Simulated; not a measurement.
# Na8Hg2P4, a composed functional: a self-consistent calculation at fixed positions

Program: an electronic-structure code (development build), plane waves with its own PAW datasets. The cell is a slab in vacuum. It was generated, and needn't be a real material.

## Input

Lengths are in Å, energies in eV and positions fractional. Keys for the starting density, mixing and convergence are left out.

```yaml
crystal:
  lattice:
    - [5.06773, 0.0, 0.0]
    - [-2.493726, 11.057498, 0.0]
    - [0.0, 0.0, 22.02088826]
  atoms:
    - { symbol: Na, position: [0.063086, 0.424235, 0.47191459] }
    - { symbol: Na, position: [0.465543, 0.159987, 0.6128492] }
    - { symbol: Na, position: [0.443974, 0.211135, 0.45922355] }
    - { symbol: Na, position: [0.85951, 0.942436, 0.60433002] }
    - { symbol: Hg, position: [0.287754, 0.806151, 0.46369141] }
    - { symbol: Hg, position: [0.62219, 0.556809, 0.60603878] }
    - { symbol: P, position: [0.980249, 0.224599, 0.38599715] }
    - { symbol: P, position: [0.348636, 0.978858, 0.53291158] }
    - { symbol: P, position: [0.196906, 0.662048, 0.39292318] }
    - { symbol: P, position: [0.575936, 0.378468, 0.54053949] }
    - { symbol: Na, position: [0.890481, 0.012112, 0.46637753] }
    - { symbol: Na, position: [0.241841, 0.749638, 0.61400286] }
    - { symbol: Na, position: [0.66308, 0.604246, 0.45788295] }
    - { symbol: Na, position: [0.058799, 0.354219, 0.61378229] }
kpoints:
  mp_grid: { grid: [4, 2, 1], shift: [0.5, 0.5, 0.0] }
magnetization:
  spin_polarized: false
scf:
  occupations: { method: gaussian, width: 0.0271 }
  lower_state_search: "off"
hamiltonian:
  pseudopotentials: { kind: paw }
  xc: { exchange: pbe, correlation: pbe }
efield:
  axis: 3
  dipole_correction: true
basis:
  ecutwfc: 420
```

## Result

- Free energy: -42538.9346 eV per cell, -3038.4953 eV per atom (its zero depends on the PAW datasets)
- Energy extrapolated to zero smearing: -42538.9264 eV per cell
- Valence electrons: 132
- k-points at the start of the run: 4
- Spin: not polarised

Electrons near each atom are the smooth valence density's integral over a sphere (radii in Å: Na 1.40, Hg 1.40, P 1.39). The spheres may overlap, only waves up to 11 Å⁻¹ are summed, and the values aren't ionic charges.

| Atom | Electrons |
|---|---|
| Na 1 | 8.28 |
| Na 2 | 8.30 |
| Na 3 | 8.34 |
| Na 4 | 8.24 |
| Hg 5 | 18.80 |
| Hg 6 | 18.60 |
| P 7 | 3.97 |
| P 8 | 4.41 |
| P 9 | 4.39 |
| P 10 | 4.41 |
| Na 11 | 8.26 |
| Na 12 | 8.20 |
| Na 13 | 8.24 |
| Na 14 | 8.23 |

Long-wave Fourier components of the smooth valence density, as its integral over the cell times exp(-iG·r), in electrons:

| h k l | d, Å | Re | Im |
|---|---|---|---|
| 0 0 1 | 22.021 | -114 | 18.4 |
| 0 1 0 | 11.057 | -8.31 | 11.3 |
| 0 0 2 | 11.010 | 69.0 | -24.1 |
| 0 1 1 | 9.882 | 5.63 | -16.6 |
| 0 1 -1 | 9.882 | 5.48 | -4.26 |
| 0 1 2 | 7.802 | -0.13 | 17.5 |
| 0 1 -2 | 7.802 | 2.44 | -1.40 |
| 0 0 3 | 7.340 | -18.2 | 11.3 |
| 0 1 3 | 6.115 | -4.23 | -13.3 |
| 0 1 -3 | 6.115 | -12.0 | 3.76 |
| 0 2 0 | 5.529 | -1.45 | -0.41 |
| 0 0 4 | 5.505 | -17.5 | 16.0 |
| 0 2 1 | 5.362 | 0.66 | 7.08 |
| 0 2 -1 | 5.362 | 0.86 | -10.5 |

This state isn't known to be the ground state.
